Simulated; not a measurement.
# OBi, r2SCAN: a self-consistent calculation at fixed positions

Program: an electronic-structure code (development build), plane waves with its own PAW datasets. The system is an isolated atom, molecule or cluster in a periodic box.

## Input

Lengths are in Å, energies in eV and positions fractional. Keys for the starting density, mixing and convergence are left out.

```yaml
crystal:
  lattice:
    - [10.64452, 0.0, 0.0]
    - [0.0, 9.240103, 0.0]
    - [0.0, 0.0, 10.377758]
  atoms:
    - { symbol: O, position: [0.793365, 0.341602, 0.75763] }
    - { symbol: Bi, position: [0.957342, 0.440792, 0.657805] }
kpoints:
  mp_grid: { grid: [1, 1, 1], shift: [0.0, 0.0, 0.0] }
magnetization:
  spin_polarized: false
scf:
  occupations: { method: gaussian, width: 0.1619 }
  lower_state_search: "off"
hamiltonian:
  pseudopotentials: { kind: paw }
  xc: r2scan
basis:
  ecutwfc: 500
```

## Result

- Free energy: -12974.3691 eV per cell, -6487.1845 eV per atom (its zero depends on the PAW datasets)
- Energy extrapolated to zero smearing: -12974.2963 eV per cell
- Valence electrons: 21
- k-points at the start of the run: 1
- Spin: not polarised

Electrons near each atom are the smooth valence density's integral over a sphere (radii in Å: O 0.95, Bi 1.40). The spheres may overlap, only waves up to 11 Å⁻¹ are summed, and the values aren't ionic charges.

| Atom | Electrons |
|---|---|
| O 1 | 5.33 |
| Bi 2 | 12.62 |

Long-wave Fourier components of the smooth valence density, as its integral over the cell times exp(-iG·r), in electrons:

| h k l | d, Å | Re | Im |
|---|---|---|---|
| 1 0 0 | 10.645 | 14.9 | 9.65 |
| 0 0 1 | 10.378 | -7.19 | 17.7 |
| 0 1 0 | 9.240 | -15.9 | -10.1 |
| 1 0 1 | 7.431 | -15.4 | 10.5 |
| 1 0 -1 | 7.431 | 1.92 | -13.7 |
| 1 1 0 | 6.978 | -6.26 | -12.1 |
| 1 -1 0 | 6.978 | -18.4 | -0.46 |
| 0 1 1 | 6.901 | 15.2 | -10.9 |
| 0 1 -1 | 6.901 | -2.54 | 15.4 |
| 1 1 1 | 5.791 | 15.8 | -0.55 |
| 1 1 -1 | 5.791 | -4.87 | 7.98 |
| 1 -1 1 | 5.791 | 6.97 | -16.3 |
| 1 -1 -1 | 5.791 | 5.63 | 14.8 |
| 2 0 0 | 5.322 | 5.19 | 8.89 |

This state isn't known to be the ground state.
